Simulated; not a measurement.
# F2P2S6, a composed functional: a self-consistent calculation at fixed positions

Program: an electronic-structure code (development build), plane waves with its own PAW datasets. The cell is a known structure type with other elements put in, at an estimated volume, with no exact symmetry. It was generated, and needn't be a real material.

## Input

Lengths are in Å, energies in eV and positions fractional. Keys for the starting density, mixing and convergence are left out.

```yaml
crystal:
  lattice:
    - [5.2470911, 3.42629771, -0.01364991]
    - [5.17498114, -3.31190637, 0.01403575]
    - [3.55877713, 0.06003309, -5.03245696]
  atoms:
    - { symbol: F, position: [0.237872, 0.76343, 0.002041] }
    - { symbol: F, position: [0.753238, 0.253522, 0.99878] }
    - { symbol: P, position: [0.154616, 0.161471, 0.415262] }
    - { symbol: P, position: [0.846172, 0.851338, 0.574121] }
    - { symbol: S, position: [0.783592, 0.227758, 0.488048] }
    - { symbol: S, position: [0.223135, 0.765108, 0.503388] }
    - { symbol: S, position: [0.205835, 0.191636, 0.672652] }
    - { symbol: S, position: [0.80594, 0.793417, 0.331605] }
    - { symbol: S, position: [0.322092, 0.321125, 0.060514] }
    - { symbol: S, position: [0.676502, 0.682189, 0.942435] }
kpoints:
  mp_grid: { grid: [4, 4, 4], shift: [0.5, 0.5, 0.0] }
magnetization:
  spin_polarized: false
scf:
  occupations: { method: fermi_dirac, width: 0.039 }
  lower_state_search: "off"
hamiltonian:
  pseudopotentials: { kind: paw }
  xc: { exchange: r2scan, correlation: pbesol }
basis:
  ecutwfc: 500
```

## Result

- Free energy: -8589.4279 eV per cell, -858.9428 eV per atom (its zero depends on the PAW datasets)
- Energy extrapolated to zero smearing: -8589.4101 eV per cell
- Valence electrons: 60
- k-points at the start of the run: 32
- Spin: not polarised

Electrons near each atom are the smooth valence density's integral over a sphere (radii in Å: F 0.96, P 1.39, S 1.32). The spheres may overlap, only waves up to 11 Å⁻¹ are summed, and the values aren't ionic charges.

| Atom | Electrons |
|---|---|
| F 1 | 6.58 |
| F 2 | 6.58 |
| P 3 | 6.29 |
| P 4 | 6.33 |
| S 5 | 5.67 |
| S 6 | 5.55 |
| S 7 | 5.49 |
| S 8 | 5.55 |
| S 9 | 5.50 |
| S 10 | 5.38 |

Long-wave Fourier components of the smooth valence density, as its integral over the cell times exp(-iG·r), in electrons:

| h k l | d, Å | Re | Im |
|---|---|---|---|
| 1 0 0 | 5.315 | 5.12 | -0.16 |
| 0 1 0 | 5.249 | 4.40 | 0.01 |
| 0 0 1 | 5.032 | 2.31 | -0.50 |
| 1 1 1 | 4.950 | 8.79 | -0.56 |
| 1 0 1 | 4.592 | -6.62 | -0.42 |
| 0 1 1 | 4.503 | -6.56 | 0.19 |
| 1 1 0 | 4.255 | 6.94 | -0.22 |
| 1 -1 0 | 3.368 | -1.06 | -0.93 |
| 0 1 -1 | 3.127 | -6.12 | -0.31 |
| 1 0 -1 | 3.126 | -6.73 | 0.18 |
| 2 1 1 | 3.114 | 6.84 | -0.04 |
| 1 1 2 | 3.081 | 18.2 | 0.02 |
| 1 2 1 | 3.060 | 7.05 | -0.35 |
| 2 0 1 | 2.815 | -3.69 | -0.96 |

This state isn't known to be the ground state.
